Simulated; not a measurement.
# Br8Pa2, PBE: a self-consistent calculation at fixed positions

Program: an electronic-structure code (development build), plane waves with its own PAW datasets. The cell is disordered. It was generated, and needn't be a real material.

## Input

Lengths are in Å, energies in eV and positions fractional. Keys for the starting density, mixing and convergence are left out.

```yaml
crystal:
  lattice:
    - [6.944532, -0.264031, 0.581204]
    - [-0.40032, 7.104149, -0.358654]
    - [-0.646209, 1.123419, 7.013513]
  atoms:
    - { symbol: Br, position: [0.646746, 0.374833, 0.076937] }
    - { symbol: Br, position: [0.511038, 0.745964, 0.598353] }
    - { symbol: Br, position: [0.034767, 0.21921, 0.058121] }
    - { symbol: Br, position: [0.307726, 0.540371, 0.237355] }
    - { symbol: Br, position: [0.6041, 0.803999, 0.004537] }
    - { symbol: Br, position: [0.840722, 0.913719, 0.341008] }
    - { symbol: Br, position: [0.275006, 0.951079, 0.296141] }
    - { symbol: Br, position: [0.856562, 0.129299, 0.684511] }
    - { symbol: Pa, position: [0.010191, 0.660069, 0.765377] }
    - { symbol: Pa, position: [0.368193, 0.244881, 0.673579] }
kpoints:
  mp_grid: { grid: [3, 3, 3], shift: [0.0, 0.0, 0.0] }
magnetization:
  spin_polarized: false
scf:
  occupations: { method: fermi_dirac }
  lower_state_search: "off"
hamiltonian:
  pseudopotentials: { kind: paw }
  xc: pbe
basis:
  ecutwfc: 420
```

## Result

- Free energy: -49558.7728 eV per cell, -4955.8773 eV per atom (its zero depends on the PAW datasets)
- Energy extrapolated to zero smearing: -49558.2636 eV per cell
- Valence electrons: 82
- k-points at the start of the run: 14
- Spin: not polarised

Electrons near each atom are the smooth valence density's integral over a sphere (radii in Å: Br 1.40, Pa 1.40). The spheres may overlap, only waves up to 11 Å⁻¹ are summed, and the values aren't ionic charges.

| Atom | Electrons |
|---|---|
| Br 1 | 5.95 |
| Br 2 | 5.94 |
| Br 3 | 5.92 |
| Br 4 | 5.95 |
| Br 5 | 5.94 |
| Br 6 | 5.95 |
| Br 7 | 5.94 |
| Br 8 | 5.98 |
| Pa 9 | 9.48 |
| Pa 10 | 9.47 |

Long-wave Fourier components of the smooth valence density, as its integral over the cell times exp(-iG·r), in electrons:

| h k l | d, Å | Re | Im |
|---|---|---|---|
| 0 0 1 | 7.087 | 1.47 | 6.19 |
| 0 1 0 | 7.046 | 2.76 | 1.94 |
| 1 0 0 | 6.940 | -1.35 | -2.39 |
| 0 1 1 | 5.302 | -4.31 | -6.56 |
| 1 -1 0 | 5.203 | 6.83 | 5.07 |
| 1 0 -1 | 4.967 | 4.82 | 2.18 |
| 1 0 1 | 4.950 | 0.35 | 8.73 |
| 0 1 -1 | 4.739 | -8.81 | 0.10 |
| 1 1 0 | 4.721 | -1.02 | 3.64 |
| 1 -1 -1 | 4.375 | -7.49 | 3.29 |
| 1 1 1 | 4.068 | -6.31 | -15.2 |
| 1 -1 1 | 4.034 | 3.17 | -1.26 |
| 1 1 -1 | 3.803 | 6.78 | 3.02 |
| 0 0 2 | 3.543 | -10.6 | -10.6 |

This state isn't known to be the ground state.
